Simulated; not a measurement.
# Lu2Co4, PBE with spin-orbit coupling: a self-consistent calculation at fixed positions

Program: an electronic-structure code (development build), plane waves with its own PAW datasets. The cell is strained, with displaced atoms. It was generated, and needn't be a real material.

## Input

Lengths are in Å, energies in eV and positions fractional. Keys for the starting density, mixing and convergence are left out.

```yaml
crystal:
  lattice:
    - [-0.024331, 3.474581, 3.451985]
    - [3.473398, -0.040785, 3.468439]
    - [3.522053, 3.53969, -0.08944]
  atoms:
    - { symbol: Lu, position: [0.012956, 0.020383, 0.000295] }
    - { symbol: Lu, position: [0.242603, 0.229822, 0.276082] }
    - { symbol: Co, position: [0.597816, 0.618216, 0.627829], spin: 3, spin_axis: [-0.54402, 0.80599, 0.23328] }
    - { symbol: Co, position: [0.113011, 0.677355, 0.607292], spin: 3, spin_axis: [-0.54402, 0.80599, 0.23328] }
    - { symbol: Co, position: [0.627043, 0.617192, 0.143245], spin: 3, spin_axis: [-0.54402, 0.80599, 0.23328] }
    - { symbol: Co, position: [0.635311, 0.129926, 0.621708], spin: 3, spin_axis: [-0.54402, 0.80599, 0.23328] }
kpoints:
  mp_grid: { grid: [5, 5, 4], shift: [0.5, 0.5, 0.0] }
magnetization:
  noncollinear: true
  spin_orbit: true
scf:
  occupations: { method: fermi_dirac }
hamiltonian:
  pseudopotentials: { kind: paw_fr }
  xc: pbe
basis:
  ecutwfc: 420
```

## Result

- Free energy: -50005.9970 eV per cell, -8334.3328 eV per atom (its zero depends on the PAW datasets)
- Energy extrapolated to zero smearing: -50005.8841 eV per cell
- Valence electrons: 118
- k-points at the start of the run: 100
- Spin: spinor wavefunctions
- Total spin moment of the cell: about (-2.3, 2.8, 0.7) μB

Electrons near each atom are the smooth valence density's integral over a sphere (radii in Å: Lu 1.40, Co 1.39). The spheres may overlap, only waves up to 11 Å⁻¹ are summed, and the values aren't ionic charges. The spin moments are the program's own, under a smooth weight round each atom that overlaps its neighbours', so an atom can show some of a neighbour's spin and they needn't add up to the total.

| Atom | Electrons | Spin moment (x, y, z), μB |
|---|---|---|
| Lu 1 | 23.08 | 0.07, -0.09, -0.02 |
| Lu 2 | 23.15 | 0.07, -0.09, -0.02 |
| Co 3 | 16.93 | -0.73, 0.88, 0.22 |
| Co 4 | 16.99 | -0.65, 0.77, 0.19 |
| Co 5 | 16.91 | -0.59, 0.72, 0.18 |
| Co 6 | 16.96 | -0.64, 0.78, 0.20 |

Long-wave Fourier components of the smooth valence density, as the integral over the cell of the density times exp(-iG·r), in electrons:

| h k l | d, Å | Re | Im |
|---|---|---|---|
| 0 0 1 | 4.136 | -5.88 | -1.85 |
| 0 1 0 | 4.060 | 4.68 | -0.62 |
| 1 0 0 | 4.035 | 0.53 | -1.62 |
| 1 1 1 | 3.998 | -5.92 | 0.42 |
| 1 0 1 | 3.526 | 0.73 | 0.48 |
| 0 1 1 | 3.509 | -1.74 | -1.42 |
| 1 1 0 | 3.503 | 7.96 | -7.31 |
| 0 1 -1 | 2.523 | 28.9 | -2.99 |
| 1 0 -1 | 2.505 | 29.9 | 2.39 |
| 1 1 2 | 2.495 | 30.2 | -6.36 |
| 1 -1 0 | 2.479 | 30.9 | -3.83 |
| 1 2 1 | 2.454 | 28.1 | -9.84 |
| 2 1 1 | 2.449 | 29.9 | -9.32 |
| 1 0 2 | 2.150 | 34.5 | 23.1 |

This state isn't known to be the ground state.
